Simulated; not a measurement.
# ScF6, r2SCAN: a self-consistent calculation at fixed positions

Program: an electronic-structure code (development build), plane waves with its own PAW datasets. The system is an isolated atom, molecule or cluster in a periodic box.

## Input

Lengths are in Å, energies in eV and positions fractional. Keys for the starting density, mixing and convergence are left out.

```yaml
crystal:
  lattice:
    - [14.26539, 0.0, 0.0]
    - [0.0, 14.26539, 0.0]
    - [0.0, 0.0, 14.26539]
  atoms:
    - { symbol: Sc, position: [0.5, 0.5, 0.5] }
    - { symbol: F, position: [0.655092379, 0.5, 0.5] }
    - { symbol: F, position: [0.5, 0.655092379, 0.5] }
    - { symbol: F, position: [0.344907621, 0.5, 0.5] }
    - { symbol: F, position: [0.5, 0.344907621, 0.5] }
    - { symbol: F, position: [0.5, 0.5, 0.655092379] }
    - { symbol: F, position: [0.5, 0.5, 0.344907621] }
kpoints:
  mp_grid: { grid: [1, 1, 1], shift: [0.0, 0.0, 0.0] }
magnetization:
  spin_polarized: false
scf:
  occupations: { method: fermi_dirac }
  lower_state_search: "off"
hamiltonian:
  pseudopotentials: { kind: paw }
  xc: r2scan
total_charge: -1
basis:
  ecutwfc: 500
```

## Result

- Free energy: -7001.1619 eV per cell, -1000.1660 eV per atom (its zero depends on the PAW datasets)
- Energy extrapolated to zero smearing: -7000.8911 eV per cell
- Valence electrons: 54
- k-points at the start of the run: 1
- Spin: not polarised

Electrons near each atom are the smooth valence density's integral over a sphere (radii in Å: Sc 1.40, F 0.96). The spheres may overlap, only waves up to 11 Å⁻¹ are summed, and the values aren't ionic charges.

| Atom | Electrons |
|---|---|
| Sc 1 | 9.25 |
| F 2 | 6.55 |
| F 3 | 6.55 |
| F 4 | 6.55 |
| F 5 | 6.55 |
| F 6 | 6.55 |
| F 7 | 6.55 |

Long-wave Fourier components of the smooth valence density, as its integral over the cell times exp(-iG·r), in electrons:

| h k l | d, Å | Re | Im |
|---|---|---|---|
| 0 0 1 | 14.265 | -46.7 | 0.00 |
| 0 1 0 | 14.265 | -46.7 | 0.00 |
| 1 0 0 | 14.265 | -46.7 | 0.00 |
| 0 1 1 | 10.087 | 39.7 | 0.00 |
| 0 1 -1 | 10.087 | 39.7 | 0.00 |
| 1 0 1 | 10.087 | 39.7 | 0.00 |
| 1 0 -1 | 10.087 | 39.7 | 0.00 |
| 1 1 0 | 10.087 | 39.7 | 0.00 |
| 1 -1 0 | 10.087 | 39.7 | 0.00 |
| 1 1 1 | 8.236 | -32.9 | 0.00 |
| 1 1 -1 | 8.236 | -32.9 | 0.00 |
| 1 -1 1 | 8.236 | -32.9 | 0.00 |
| 1 -1 -1 | 8.236 | -32.9 | 0.00 |
| 0 0 2 | 7.133 | 31.6 | 0.00 |

This state isn't known to be the ground state.
